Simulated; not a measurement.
# FeTl3, PBE with spin-orbit coupling: a self-consistent calculation at fixed positions

Program: an electronic-structure code (development build), plane waves with its own PAW datasets. The cell is a known structure type with other elements put in, at an estimated volume. It was generated, and needn't be a real material.

## Input

Lengths are in Å, energies in eV and positions fractional. Keys for the starting density, mixing and convergence are left out.

```yaml
crystal:
  lattice:
    - [4.587347, 0.0, 0.0]
    - [0.0, 4.587347, 0.0]
    - [0.0, 0.0, 4.587347]
  atoms:
    - { symbol: Fe, position: [0.0, 0.0, 0.0] }
    - { symbol: Tl, position: [0.0, 0.5, 0.5] }
    - { symbol: Tl, position: [0.5, 0.0, 0.5] }
    - { symbol: Tl, position: [0.5, 0.5, 0.0] }
kpoints:
  mp_grid: { grid: [4, 4, 4], shift: [0.5, 0.5, 0.5] }
magnetization:
  noncollinear: true
  spin_orbit: true
scf:
  occupations: { method: methfessel_paxton, width: 0.1819 }
hamiltonian:
  pseudopotentials: { kind: paw_fr }
  xc: pbe
basis:
  ecutwfc: 420
```

## Result

- Free energy: -38916.9841 eV per cell, -9729.2460 eV per atom (its zero depends on the PAW datasets)
- Energy extrapolated to zero smearing: -38916.9850 eV per cell
- Valence electrons: 55
- k-points at the start of the run: 4
- Spin: spinor wavefunctions, with every site's spin moment under 0.01 μB

Electrons near each atom are the smooth valence density's integral over a sphere (radii in Å: Fe 1.40, Tl 1.40). The spheres may overlap, only waves up to 11 Å⁻¹ are summed, and the values aren't ionic charges.

| Atom | Electrons |
|---|---|
| Fe 1 | 15.02 |
| Tl 2 | 11.29 |
| Tl 3 | 11.29 |
| Tl 4 | 11.29 |

Long-wave Fourier components of the smooth valence density, as its integral over the cell times exp(-iG·r), in electrons:

| h k l | d, Å | Re | Im |
|---|---|---|---|
| 0 0 1 | 4.587 | 4.04 | 0.00 |
| 0 1 0 | 4.587 | 4.04 | 0.00 |
| 1 0 0 | 4.587 | 4.04 | 0.00 |
| 0 1 1 | 3.244 | 4.40 | 0.00 |
| 0 1 -1 | 3.244 | 4.40 | 0.00 |
| 1 0 1 | 3.244 | 4.40 | 0.00 |
| 1 0 -1 | 3.244 | 4.40 | 0.00 |
| 1 1 0 | 3.244 | 4.40 | 0.00 |
| 1 -1 0 | 3.244 | 4.40 | 0.00 |
| 1 1 1 | 2.648 | 28.4 | 0.00 |
| 1 1 -1 | 2.648 | 28.4 | 0.00 |
| 1 -1 1 | 2.648 | 28.4 | 0.00 |
| 1 -1 -1 | 2.648 | 28.4 | 0.00 |
| 0 0 2 | 2.294 | 24.0 | 0.00 |

A later search on this cell and these settings reached a state 297 meV per atom lower, so the state above isn't the ground state.
